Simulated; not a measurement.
# Sm8In4, PBE: a self-consistent calculation at fixed positions

Program: an electronic-structure code (development build), plane waves with its own PAW datasets. The cell matches entry 1539141 of the Crystallography Open Database, at 1.020 times its volume per atom.

## Input

Lengths are in Å, energies in eV and positions fractional. Keys for the starting density, mixing and convergence are left out.

```yaml
crystal:
  lattice:
    - [5.48988111, 0.0, 0.0]
    - [-5.48988111, 9.50874787, 0.0]
    - [0.0, 0.0, 6.85077573]
  atoms:
    - { symbol: Sm, position: [0.3333, 0.33335, 0.75] }
    - { symbol: Sm, position: [0.3333, 0.83335, 0.75] }
    - { symbol: Sm, position: [0.6666, 0.16665, 0.25] }
    - { symbol: Sm, position: [0.6666, 0.66665, 0.25] }
    - { symbol: In, position: [0.3333, 0.33335, 0.25] }
    - { symbol: In, position: [0.3333, 0.83335, 0.25] }
    - { symbol: In, position: [0.6666, 0.16665, 0.75] }
    - { symbol: In, position: [0.6666, 0.66665, 0.75] }
    - { symbol: Sm, position: [0.0, 0.0, 0.0] }
    - { symbol: Sm, position: [0.0, 0.5, 0.0] }
    - { symbol: Sm, position: [0.0, 0.0, 0.5] }
    - { symbol: Sm, position: [0.0, 0.5, 0.5] }
kpoints:
  mp_grid: { grid: [4, 2, 3], shift: [0.0, 0.0, 0.0] }
magnetization:
  spin_polarized: true
scf:
  occupations: { method: fermi_dirac }
hamiltonian:
  pseudopotentials: { kind: paw }
  xc: pbe
basis:
  ecutwfc: 420
```

## Result

- Free energy: -88352.5101 eV per cell, -7362.7092 eV per atom (its zero depends on the PAW datasets)
- Energy extrapolated to zero smearing: -88351.5595 eV per cell
- Valence electrons: 180
- k-points at the start of the run: 14 (the crystal's symmetry wasn't imposed)
- Spin: collinear
- Total spin moment of the cell: about 0.0 μB

Electrons near each atom are the smooth valence density's integral over a sphere (radii in Å: Sm 1.40, In 1.40). The spheres may overlap, only waves up to 11 Å⁻¹ are summed, and the values aren't ionic charges. The spin moments are the program's own, from other spheres that don't overlap.

| Atom | Electrons | Spin moment, μB |
|---|---|---|
| Sm 1 | 13.80 | -5.73 |
| Sm 2 | 13.80 | 5.73 |
| Sm 3 | 13.80 | 5.73 |
| Sm 4 | 13.80 | -5.73 |
| In 5 | 11.56 | 0.01 |
| In 6 | 11.56 | -0.01 |
| In 7 | 11.56 | -0.01 |
| In 8 | 11.56 | 0.01 |
| Sm 9 | 13.78 | 5.88 |
| Sm 10 | 13.78 | -5.87 |
| Sm 11 | 13.78 | 5.88 |
| Sm 12 | 13.78 | -5.87 |

Long-wave Fourier components of the smooth valence density, as its integral over the cell times exp(-iG·r), in electrons:

| h k l | d, Å | Re | Im |
|---|---|---|---|
| 1 0 0 | 4.754 | 3.59 | -0.01 |
| 1 -2 0 | 4.754 | 3.59 | -0.01 |
| 0 2 0 | 4.754 | 3.58 | 0.00 |
| 1 0 1 | 3.906 | 5.22 | 0.00 |
| 1 0 -1 | 3.906 | -5.22 | 0.00 |
| 1 -2 1 | 3.906 | -5.22 | 0.00 |
| 1 -2 -1 | 3.906 | 5.22 | 0.00 |
| 0 2 1 | 3.906 | -5.23 | 0.00 |
| 0 2 -1 | 3.906 | 5.23 | 0.00 |
| 0 0 2 | 3.425 | -33.9 | 0.00 |
| 1 0 2 | 2.779 | 62.5 | 0.01 |
| 1 0 -2 | 2.779 | 62.5 | 0.01 |
| 1 -2 2 | 2.779 | 62.5 | 0.01 |
| 1 -2 -2 | 2.779 | 62.5 | 0.01 |

This state isn't known to be the ground state. An open f shell has many self-consistent states, and a run often ends in a higher one.
